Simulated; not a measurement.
# Sb2Te4Sn, PBE: a self-consistent calculation at fixed positions

Program: an electronic-structure code (development build), plane waves with its own PAW datasets. The cell is a slab in vacuum. It was generated, and needn't be a real material.

## Input

Lengths are in Å, energies in eV and positions fractional. Keys for the starting density, mixing and convergence are left out.

```yaml
crystal:
  lattice:
    - [7.517013, 0.0, 0.0]
    - [-2.346288, -13.700901, 0.0]
    - [0.0, 0.0, 17.08691601]
  atoms:
    - { symbol: Sb, position: [0.310591, 0.695972, 0.49947613] }
    - { symbol: Sb, position: [0.181777, 0.29529, 0.50254335] }
    - { symbol: Te, position: [0.602307, 0.557269, 0.50233801] }
    - { symbol: Te, position: [0.888208, 0.434162, 0.49745665] }
    - { symbol: Sn, position: [0.741638, 0.996601, 0.5005457] }
    - { symbol: Te, position: [0.46461, 0.142395, 0.49856745] }
    - { symbol: Te, position: [0.039485, 0.852959, 0.50120215] }
kpoints:
  mp_grid: { grid: [3, 2, 1], shift: [0.5, 0.0, 0.0] }
magnetization:
  spin_polarized: false
scf:
  occupations: { method: fermi_dirac }
  lower_state_search: "off"
hamiltonian:
  pseudopotentials: { kind: paw }
  xc: pbe
efield:
  axis: 3
  dipole_correction: true
basis:
  ecutwfc: 420
```

## Result

- Free energy: -46905.7219 eV per cell, -6700.8174 eV per atom (its zero depends on the PAW datasets)
- Energy extrapolated to zero smearing: -46905.5473 eV per cell
- Valence electrons: 108
- k-points at the start of the run: 4
- Spin: not polarised

Electrons near each atom are the smooth valence density's integral over a sphere (radii in Å: Sb 1.40, Te 1.40, Sn 1.40). The spheres may overlap, only waves up to 11 Å⁻¹ are summed, and the values aren't ionic charges.

| Atom | Electrons |
|---|---|
| Sb 1 | 12.75 |
| Sb 2 | 12.74 |
| Te 3 | 13.88 |
| Te 4 | 13.87 |
| Sn 5 | 11.88 |
| Te 6 | 13.90 |
| Te 7 | 13.89 |

Long-wave Fourier components of the smooth valence density, as its integral over the cell times exp(-iG·r), in electrons:

| h k l | d, Å | Re | Im |
|---|---|---|---|
| 0 0 1 | 17.087 | -106 | 0.19 |
| 0 1 0 | 13.701 | -5.15 | -0.45 |
| 0 1 1 | 10.689 | 4.92 | 0.44 |
| 0 1 -1 | 10.689 | 5.15 | 0.45 |
| 0 0 2 | 8.543 | 99.3 | -0.35 |
| 1 0 0 | 7.409 | -0.68 | -1.09 |
| 0 1 2 | 7.250 | -4.50 | -0.40 |
| 0 1 -2 | 7.250 | -4.94 | -0.42 |
| 1 -1 0 | 7.033 | -1.02 | -4.76 |
| 0 2 0 | 6.851 | 4.04 | 0.23 |
| 1 0 1 | 6.798 | 0.79 | 1.05 |
| 1 0 -1 | 6.798 | 0.54 | 1.07 |
| 1 -1 1 | 6.503 | 0.84 | 5.31 |
| 1 -1 -1 | 6.503 | 1.17 | 3.93 |

This state isn't known to be the ground state.
